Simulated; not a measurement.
# Bi2CeBrO4, PBE: a self-consistent calculation at fixed positions

Program: an electronic-structure code (development build), plane waves with its own PAW datasets. The cell is a known structure type with other elements put in, then strained and with its atoms displaced. It was generated, and needn't be a real material.

## Input

Lengths are in Å, energies in eV and positions fractional. Keys for the starting density, mixing and convergence are left out.

```yaml
crystal:
  lattice:
    - [3.805193, -0.066564, 0.072342]
    - [-0.066564, 4.200059, -0.050924]
    - [0.169596, -0.119384, 9.542542]
  atoms:
    - { symbol: Bi, position: [0.490839, 0.48936, 0.718779] }
    - { symbol: Bi, position: [0.482286, 0.480236, 0.278584] }
    - { symbol: Ce, position: [0.997427, 0.991746, 0.009327] }
    - { symbol: Br, position: [0.015493, 0.001837, 0.499623] }
    - { symbol: O, position: [0.482182, 0.001242, 0.846661] }
    - { symbol: O, position: [0.017345, 0.490515, 0.836049] }
    - { symbol: O, position: [0.48766, 0.007854, 0.153986] }
    - { symbol: O, position: [0.008964, 0.493302, 0.161388] }
kpoints:
  mp_grid: { grid: [5, 4, 2], shift: [0.5, 0.5, 0.0] }
magnetization:
  spin_polarized: false
scf:
  occupations: { method: fermi_dirac }
  lower_state_search: "off"
hamiltonian:
  pseudopotentials: { kind: paw }
  xc: pbe
basis:
  ecutwfc: 420
```

## Result

- Free energy: -36426.5257 eV per cell, -4553.3157 eV per atom (its zero depends on the PAW datasets)
- Energy extrapolated to zero smearing: -36426.3964 eV per cell
- Valence electrons: 73
- k-points at the start of the run: 20
- Spin: not polarised

Electrons near each atom are the smooth valence density's integral over a sphere (radii in Å: Bi 1.40, Ce 1.40, Br 1.40, O 0.95). The spheres may overlap, only waves up to 11 Å⁻¹ are summed, and the values aren't ionic charges.

| Atom | Electrons |
|---|---|
| Bi 1 | 12.67 |
| Bi 2 | 12.68 |
| Ce 3 | 9.29 |
| Br 4 | 6.05 |
| O 5 | 5.60 |
| O 6 | 5.66 |
| O 7 | 5.66 |
| O 8 | 5.67 |

Long-wave Fourier components of the smooth valence density, as its integral over the cell times exp(-iG·r), in electrons:

| h k l | d, Å | Re | Im |
|---|---|---|---|
| 0 0 1 | 9.536 | 11.9 | -0.62 |
| 0 0 2 | 4.768 | -16.6 | -1.26 |
| 0 1 0 | 4.197 | -8.85 | -2.48 |
| 0 1 -1 | 3.876 | 7.16 | 0.73 |
| 0 1 1 | 3.808 | 5.85 | -0.16 |
| 1 0 0 | 3.802 | -8.73 | -3.70 |
| 1 0 1 | 3.576 | 5.07 | -0.54 |
| 1 0 -1 | 3.488 | 5.22 | 0.05 |
| 0 1 -2 | 3.188 | 24.5 | 2.18 |
| 0 0 3 | 3.179 | -7.87 | -0.87 |
| 0 1 2 | 3.114 | 24.0 | 1.75 |
| 1 0 2 | 3.026 | 21.7 | 1.29 |
| 1 0 -2 | 2.921 | 19.7 | 1.91 |
| 1 -1 0 | 2.865 | 4.36 | -0.48 |

This state isn't known to be the ground state.
